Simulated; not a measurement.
# NaBiRbCsCl6, PBE: a self-consistent calculation at fixed positions

Program: an electronic-structure code (development build), plane waves with its own PAW datasets. The cell is a crystal's, with a point defect. It was generated, and needn't be a real material.

## Input

Lengths are in Å, energies in eV and positions fractional. Keys for the starting density, mixing and convergence are left out.

```yaml
crystal:
  lattice:
    - [0.066844, 5.245297, 5.291964]
    - [5.515307, 0.078969, 5.279839]
    - [5.549059, 5.266924, 0.045217]
  atoms:
    - { symbol: Na, position: [0.919424, 0.008533, 0.009465] }
    - { symbol: Bi, position: [0.473574, 0.505089, 0.508062] }
    - { symbol: Rb, position: [0.261015, 0.22758, 0.233897] }
    - { symbol: Cs, position: [0.737967, 0.742894, 0.761966] }
    - { symbol: Cl, position: [0.775436, 0.238161, 0.241756] }
    - { symbol: Cl, position: [0.256344, 0.774082, 0.285233] }
    - { symbol: Cl, position: [0.285687, 0.74161, 0.742223] }
    - { symbol: Cl, position: [0.725259, 0.275119, 0.725948] }
    - { symbol: Cl, position: [0.247234, 0.253912, 0.733949] }
    - { symbol: Cl, position: [0.741362, 0.749862, 0.29056] }
kpoints:
  mp_grid: { grid: [3, 3, 3], shift: [0.0, 0.0, 0.0] }
magnetization:
  spin_polarized: false
scf:
  occupations: { method: fermi_dirac }
  lower_state_search: "off"
hamiltonian:
  pseudopotentials: { kind: paw }
  xc: pbe
basis:
  ecutwfc: 420
```

## Result

- Free energy: -29312.2929 eV per cell, -2931.2293 eV per atom (its zero depends on the PAW datasets)
- Energy extrapolated to zero smearing: -29312.2929 eV per cell
- Valence electrons: 84
- k-points at the start of the run: 14
- Spin: not polarised

Electrons near each atom are the smooth valence density's integral over a sphere (radii in Å: Na 1.40, Bi 1.40, Rb 1.40, Cs 1.40, Cl 1.28). The spheres may overlap, only waves up to 11 Å⁻¹ are summed, and the values aren't ionic charges.

| Atom | Electrons |
|---|---|
| Na 1 | 8.42 |
| Bi 2 | 12.86 |
| Rb 3 | 7.43 |
| Cs 4 | 6.68 |
| Cl 5 | 6.21 |
| Cl 6 | 6.35 |
| Cl 7 | 6.23 |
| Cl 8 | 6.33 |
| Cl 9 | 6.25 |
| Cl 10 | 6.27 |

Long-wave Fourier components of the smooth valence density, as its integral over the cell times exp(-iG·r), in electrons:

| h k l | d, Å | Re | Im |
|---|---|---|---|
| 1 1 1 | 6.219 | -6.80 | 2.76 |
| 0 0 1 | 6.147 | -7.41 | -0.14 |
| 1 0 0 | 6.118 | -7.85 | 1.56 |
| 0 1 0 | 6.096 | -3.58 | -0.51 |
| 0 1 1 | 5.498 | 17.9 | -7.83 |
| 1 1 0 | 5.263 | 17.1 | 0.95 |
| 1 0 1 | 5.216 | 17.6 | 2.17 |
| 1 1 2 | 3.820 | 17.2 | 4.51 |
| 1 2 1 | 3.813 | 15.9 | 3.20 |
| 1 0 -1 | 3.791 | 16.1 | 7.78 |
| 1 -1 0 | 3.749 | 16.2 | 5.59 |
| 2 1 1 | 3.725 | 14.4 | 7.42 |
| 0 1 -1 | 3.685 | 17.2 | 1.54 |
| 1 2 2 | 3.312 | -1.59 | 2.01 |

This state isn't known to be the ground state.
